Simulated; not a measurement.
# Ba3In2Br2O5, PBE: a self-consistent calculation at fixed positions

Program: an electronic-structure code (development build), plane waves with its own PAW datasets. The cell is strained, with displaced atoms. It was generated, and needn't be a real material.

## Input

Lengths are in Å, energies in eV and positions fractional. Keys for the starting density, mixing and convergence are left out.

```yaml
crystal:
  lattice:
    - [-0.000468, 4.218222, 0.009675]
    - [4.197777, -0.000468, 0.002563]
    - [2.090866, 2.079481, -12.720668]
  atoms:
    - { symbol: Ba, position: [0.515104, 0.510471, 0.988206] }
    - { symbol: Ba, position: [0.331818, 0.345123, 0.300911] }
    - { symbol: Ba, position: [0.680136, 0.679155, 0.687426] }
    - { symbol: In, position: [0.091891, 0.070427, 0.811621] }
    - { symbol: In, position: [0.938815, 0.940457, 0.169446] }
    - { symbol: Br, position: [0.241096, 0.251164, 0.595132] }
    - { symbol: Br, position: [0.860339, 0.778237, 0.415742] }
    - { symbol: O, position: [0.637027, 0.078621, 0.810353] }
    - { symbol: O, position: [0.08813, 0.589623, 0.808642] }
    - { symbol: O, position: [0.364739, 0.921487, 0.182996] }
    - { symbol: O, position: [0.917263, 0.42961, 0.174066] }
    - { symbol: O, position: [0.028667, 0.002959, 0.000315] }
kpoints:
  mp_grid: { grid: [4, 4, 2], shift: [0.0, 0.5, 0.5] }
magnetization:
  spin_polarized: false
scf:
  occupations: { method: fermi_dirac, width: 0.0434 }
  lower_state_search: "off"
hamiltonian:
  pseudopotentials: { kind: paw }
  xc: pbe
basis:
  ecutwfc: 420
```

## Result

- Free energy: -37458.0513 eV per cell, -3121.5043 eV per atom (its zero depends on the PAW datasets)
- Energy extrapolated to zero smearing: -37458.0513 eV per cell
- Valence electrons: 100
- k-points at the start of the run: 16
- Spin: not polarised

Electrons near each atom are the smooth valence density's integral over a sphere (radii in Å: Ba 1.40, In 1.40, Br 1.40, O 0.95). The spheres may overlap, only waves up to 11 Å⁻¹ are summed, and the values aren't ionic charges.

| Atom | Electrons |
|---|---|
| Ba 1 | 7.32 |
| Ba 2 | 7.49 |
| Ba 3 | 7.52 |
| In 4 | 11.86 |
| In 5 | 12.05 |
| Br 6 | 6.19 |
| Br 7 | 6.16 |
| O 8 | 5.73 |
| O 9 | 5.71 |
| O 10 | 5.77 |
| O 11 | 5.69 |
| O 12 | 5.59 |

Long-wave Fourier components of the smooth valence density, as its integral over the cell times exp(-iG·r), in electrons:

| h k l | d, Å | Re | Im |
|---|---|---|---|
| 0 0 1 | 12.727 | 17.7 | 1.80 |
| 0 0 2 | 6.363 | -22.6 | -2.91 |
| 0 0 3 | 4.242 | -16.4 | -3.41 |
| 1 0 0 | 4.165 | 16.6 | -2.98 |
| 1 0 1 | 4.158 | 7.56 | -1.85 |
| 0 1 0 | 4.143 | 12.5 | 0.61 |
| 0 1 1 | 4.141 | 10.9 | 0.14 |
| 1 0 -1 | 3.784 | 6.52 | 1.09 |
| 1 0 2 | 3.770 | -2.00 | 0.98 |
| 0 1 -1 | 3.764 | 5.61 | -0.37 |
| 0 1 2 | 3.761 | -2.54 | 0.19 |
| 1 0 -2 | 3.255 | -8.31 | 2.50 |
| 1 0 3 | 3.241 | -9.24 | -6.20 |
| 0 1 -2 | 3.241 | -8.48 | 1.87 |

This state isn't known to be the ground state.
